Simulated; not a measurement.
# NaBi4P3, r2SCAN with spin-orbit coupling: a self-consistent calculation at fixed positions

Program: an electronic-structure code (development build), plane waves with its own PAW datasets. The cell is a known structure type with other elements put in, at an estimated volume. It was generated, and needn't be a real material.

## Input

Lengths are in Å, energies in eV and positions fractional. Keys for the starting density, mixing and convergence are left out.

```yaml
crystal:
  lattice:
    - [2.302401, 3.987869, 0.0]
    - [-2.302401, 3.987869, 0.0]
    - [0.0, -2.658579, 11.605558]
  atoms:
    - { symbol: Na, position: [0.5, 0.5, 0.5] }
    - { symbol: Bi, position: [0.09568, 0.09568, 0.28704] }
    - { symbol: Bi, position: [0.90432, 0.90432, 0.71296] }
    - { symbol: Bi, position: [0.29908, 0.29908, 0.89724] }
    - { symbol: Bi, position: [0.70092, 0.70092, 0.10276] }
    - { symbol: P, position: [0.22053, 0.22053, 0.66159] }
    - { symbol: P, position: [0.77947, 0.77947, 0.33841] }
    - { symbol: P, position: [0.0, 0.0, 0.0] }
kpoints:
  mp_grid: { grid: [5, 5, 2], shift: [0.5, 0.5, 0.5] }
magnetization:
  noncollinear: true
  spin_orbit: true
scf:
  occupations: { method: fermi_dirac, width: 0.0783 }
hamiltonian:
  pseudopotentials: { kind: paw_fr }
  xc: r2scan
basis:
  ecutwfc: 500
```

## Result

- Free energy: -53271.9765 eV per cell, -6658.9971 eV per atom (its zero depends on the PAW datasets)
- Energy extrapolated to zero smearing: -53271.9338 eV per cell
- Valence electrons: 84
- k-points at the start of the run: 15
- Spin: spinor wavefunctions, with every site's spin moment under 0.01 μB

Electrons near each atom are the smooth valence density's integral over a sphere (radii in Å: Na 1.40, Bi 1.40, P 1.39). The spheres may overlap, only waves up to 11 Å⁻¹ are summed, and the values aren't ionic charges.

| Atom | Electrons |
|---|---|
| Na 1 | 8.18 |
| Bi 2 | 12.90 |
| Bi 3 | 12.90 |
| Bi 4 | 12.88 |
| Bi 5 | 12.88 |
| P 6 | 4.43 |
| P 7 | 4.43 |
| P 8 | 4.28 |

Long-wave Fourier components of the smooth valence density, as its integral over the cell times exp(-iG·r), in electrons:

| h k l | d, Å | Re | Im |
|---|---|---|---|
| 0 0 1 | 11.606 | 7.21 | 0.00 |
| 0 0 2 | 5.803 | -6.73 | 0.00 |
| 0 1 0 | 3.962 | 7.14 | 0.00 |
| 1 0 0 | 3.962 | 7.14 | 0.00 |
| 1 1 -1 | 3.962 | 7.15 | 0.00 |
| 0 1 -1 | 3.887 | -4.25 | 0.00 |
| 1 0 -1 | 3.887 | -4.25 | 0.00 |
| 1 1 0 | 3.887 | -4.26 | 0.00 |
| 0 0 3 | 3.869 | 6.49 | 0.00 |
| 0 1 1 | 3.626 | 5.57 | 0.00 |
| 1 0 1 | 3.626 | 5.57 | 0.00 |
| 1 1 -2 | 3.626 | 5.57 | 0.00 |
| 0 1 -2 | 3.461 | -37.1 | 0.00 |
| 1 0 -2 | 3.461 | -37.1 | 0.00 |

This state isn't known to be the ground state.
